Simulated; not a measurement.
# Sb3Nb2Ag, r2SCAN: a self-consistent calculation at fixed positions

Program: an electronic-structure code (development build), plane waves with its own PAW datasets. The cell is a known structure type with other elements put in, then strained and with its atoms displaced. It was generated, and needn't be a real material.

## Input

Lengths are in Å, energies in eV and positions fractional. Keys for the starting density, mixing and convergence are left out.

```yaml
crystal:
  lattice:
    - [3.940321, 0.022427, -0.034864]
    - [0.022427, 3.858864, -0.043946]
    - [-0.076809, -0.096818, 8.897356]
  atoms:
    - { symbol: Sb, position: [0.965726, 0.595032, 0.397952] }
    - { symbol: Sb, position: [0.503688, 0.985972, 0.614465] }
    - { symbol: Nb, position: [0.984637, 0.449267, 0.744641] }
    - { symbol: Nb, position: [0.478954, 0.931961, 0.260913] }
    - { symbol: Sb, position: [0.499124, 0.475982, 0.984108] }
    - { symbol: Ag, position: [0.994783, 0.054669, 0.006926] }
kpoints:
  mp_grid: { grid: [5, 5, 2], shift: [0.5, 0.5, 0.0] }
magnetization:
  spin_polarized: false
scf:
  occupations: { method: fermi_dirac }
  lower_state_search: "off"
hamiltonian:
  pseudopotentials: { kind: paw }
  xc: r2scan
basis:
  ecutwfc: 500
```

## Result

- Free energy: -36227.6094 eV per cell, -6037.9349 eV per atom (its zero depends on the PAW datasets)
- Energy extrapolated to zero smearing: -36227.5313 eV per cell
- Valence electrons: 90
- k-points at the start of the run: 26
- Spin: not polarised

Electrons near each atom are the smooth valence density's integral over a sphere (radii in Å: Sb 1.40, Nb 1.40, Ag 1.40). The spheres may overlap, only waves up to 11 Å⁻¹ are summed, and the values aren't ionic charges.

| Atom | Electrons |
|---|---|
| Sb 1 | 13.24 |
| Sb 2 | 13.17 |
| Nb 3 | 11.16 |
| Nb 4 | 11.18 |
| Sb 5 | 13.31 |
| Ag 6 | 18.34 |

Long-wave Fourier components of the smooth valence density, as its integral over the cell times exp(-iG·r), in electrons:

| h k l | d, Å | Re | Im |
|---|---|---|---|
| 0 0 1 | 8.895 | 9.01 | 1.47 |
| 0 0 2 | 4.447 | 12.8 | 1.21 |
| 1 0 0 | 3.940 | 3.89 | 2.69 |
| 0 1 0 | 3.858 | 4.75 | 1.27 |
| 1 0 -1 | 3.625 | 4.69 | -3.18 |
| 1 0 1 | 3.579 | 3.36 | 0.20 |
| 0 1 -1 | 3.568 | -6.45 | -6.91 |
| 0 1 1 | 3.511 | 10.7 | -16.1 |
| 1 0 -2 | 2.975 | 6.42 | -11.7 |
| 0 0 3 | 2.965 | 30.7 | -0.06 |
| 0 1 -2 | 2.947 | 7.21 | 12.3 |
| 1 0 2 | 2.924 | 3.62 | 13.7 |
| 0 1 2 | 2.883 | -2.01 | -21.4 |
| 1 1 0 | 2.772 | -7.20 | -5.61 |

This state isn't known to be the ground state.
